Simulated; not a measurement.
# BGa4GeLi, PBE: a self-consistent calculation at fixed positions

Program: an electronic-structure code (development build), plane waves with its own PAW datasets. The cell is a known structure type with other elements put in, at an estimated volume. It was generated, and needn't be a real material.

## Input

Lengths are in Å, energies in eV and positions fractional. Keys for the starting density, mixing and convergence are left out.

```yaml
crystal:
  lattice:
    - [0.0, 5.30016, 0.0]
    - [5.30016, 0.0, 0.0]
    - [2.65008, 2.65008, -4.0626]
  atoms:
    - { symbol: B, position: [0.75, 0.25, 0.5] }
    - { symbol: Ga, position: [0.4177, 0.3012, 0.7358] }
    - { symbol: Ga, position: [0.6988, 0.1535, 0.2642] }
    - { symbol: Ga, position: [0.8465, 0.963, 0.7358] }
    - { symbol: Ga, position: [0.037, 0.5823, 0.2642] }
    - { symbol: Ge, position: [0.0, 0.0, 0.0] }
    - { symbol: Li, position: [0.5, 0.5, 0.0] }
kpoints:
  mp_grid: { grid: [4, 4, 5], shift: [0.0, 0.0, 0.5] }
magnetization:
  spin_polarized: false
scf:
  occupations: { method: fermi_dirac }
  lower_state_search: "off"
hamiltonian:
  pseudopotentials: { kind: paw }
  xc: pbe
basis:
  ecutwfc: 420
```

## Result

- Free energy: -19776.1291 eV per cell, -2825.1613 eV per atom (its zero depends on the PAW datasets)
- Energy extrapolated to zero smearing: -19776.0809 eV per cell
- Valence electrons: 72
- k-points at the start of the run: 42
- Spin: not polarised

Electrons near each atom are the smooth valence density's integral over a sphere (radii in Å: B 1.15, Ga 1.40, Ge 1.40, Li 1.40). The spheres may overlap, only waves up to 11 Å⁻¹ are summed, and the values aren't ionic charges.

| Atom | Electrons |
|---|---|
| B 1 | 4.33 |
| Ga 2 | 12.84 |
| Ga 3 | 12.84 |
| Ga 4 | 12.84 |
| Ga 5 | 12.84 |
| Ge 6 | 14.38 |
| Li 7 | 3.05 |

Long-wave Fourier components of the smooth valence density, as its integral over the cell times exp(-iG·r), in electrons:

| h k l | d, Å | Re | Im |
|---|---|---|---|
| 0 1 0 | 4.439 | 13.2 | -13.5 |
| 0 1 1 | 4.439 | 13.2 | 13.5 |
| 1 0 0 | 4.439 | 13.2 | 13.5 |
| 1 0 1 | 4.439 | 13.2 | -13.5 |
| 0 0 1 | 4.063 | 7.67 | 0.00 |
| 1 1 1 | 3.748 | 6.58 | 0.00 |
| 1 -1 0 | 3.748 | 6.58 | -0.01 |
| 1 1 0 | 2.755 | 12.8 | 29.3 |
| 1 1 2 | 2.755 | 12.8 | -29.3 |
| 1 -1 1 | 2.755 | 12.8 | 29.3 |
| 1 -1 -1 | 2.755 | 12.8 | -29.3 |
| 0 2 1 | 2.650 | -11.9 | 0.00 |
| 2 0 1 | 2.650 | -11.9 | 0.00 |
| 0 1 2 | 2.412 | 3.48 | 5.65 |

This state isn't known to be the ground state.
